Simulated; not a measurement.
# SrSb2Pb6, RPBE: a self-consistent calculation at fixed positions

Program: an electronic-structure code (development build), plane waves with its own PAW datasets. The cell is a known structure type with other elements put in, at an estimated volume. It was generated, and needn't be a real material.

## Input

Lengths are in Å, energies in eV and positions fractional. Keys for the starting density, mixing and convergence are left out.

```yaml
crystal:
  lattice:
    - [3.306804, 5.727549, 0.0]
    - [-3.306804, 5.727549, 0.0]
    - [0.0, 0.0, 6.730892]
  atoms:
    - { symbol: Sr, position: [0.0, 0.0, 0.0] }
    - { symbol: Sb, position: [0.33333, 0.33334, 0.5] }
    - { symbol: Sb, position: [0.66667, 0.66666, 0.5] }
    - { symbol: Pb, position: [0.3798, 0.6202, 0.3035] }
    - { symbol: Pb, position: [0.0, 0.3798, 0.3035] }
    - { symbol: Pb, position: [0.6202, 0.0, 0.3035] }
    - { symbol: Pb, position: [0.0, 0.6202, 0.6965] }
    - { symbol: Pb, position: [0.6202, 0.3798, 0.6965] }
    - { symbol: Pb, position: [0.3798, 0.0, 0.6965] }
kpoints:
  mp_grid: { grid: [3, 3, 3], shift: [0.0, 0.0, 0.0] }
magnetization:
  spin_polarized: false
scf:
  occupations: { method: fermi_dirac }
  lower_state_search: "off"
hamiltonian:
  pseudopotentials: { kind: paw }
  xc: rpbe
basis:
  ecutwfc: 420
```

## Result

- Free energy: -88046.2474 eV per cell, -9782.9164 eV per atom (its zero depends on the PAW datasets)
- Energy extrapolated to zero smearing: -88046.1902 eV per cell
- Valence electrons: 124
- k-points at the start of the run: 7
- Spin: not polarised

Electrons near each atom are the smooth valence density's integral over a sphere (radii in Å: Sr 1.40, Sb 1.40, Pb 1.40). The spheres may overlap, only waves up to 11 Å⁻¹ are summed, and the values aren't ionic charges.

| Atom | Electrons |
|---|---|
| Sr 1 | 8.07 |
| Sb 2 | 14.30 |
| Sb 3 | 14.30 |
| Pb 4 | 12.46 |
| Pb 5 | 12.46 |
| Pb 6 | 12.46 |
| Pb 7 | 12.46 |
| Pb 8 | 12.46 |
| Pb 9 | 12.46 |

Long-wave Fourier components of the smooth valence density, as its integral over the cell times exp(-iG·r), in electrons:

| h k l | d, Å | Re | Im |
|---|---|---|---|
| 0 0 1 | 6.731 | -42.1 | 0.00 |
| 1 0 0 | 5.728 | -15.4 | 0.00 |
| 0 1 0 | 5.728 | -15.4 | 0.00 |
| 1 1 0 | 5.728 | -15.4 | 0.00 |
| 0 1 1 | 4.362 | 20.7 | 0.00 |
| 0 1 -1 | 4.362 | 20.7 | 0.00 |
| 1 0 1 | 4.362 | 20.7 | 0.00 |
| 1 0 -1 | 4.362 | 20.7 | 0.00 |
| 1 1 1 | 4.362 | 20.7 | 0.00 |
| 1 1 -1 | 4.362 | 20.7 | 0.00 |
| 0 0 2 | 3.365 | -14.7 | 0.00 |
| 1 -1 0 | 3.307 | 1.34 | 0.00 |
| 2 1 0 | 3.307 | 1.34 | 0.00 |
| 1 2 0 | 3.307 | 1.34 | 0.00 |

This state isn't known to be the ground state.
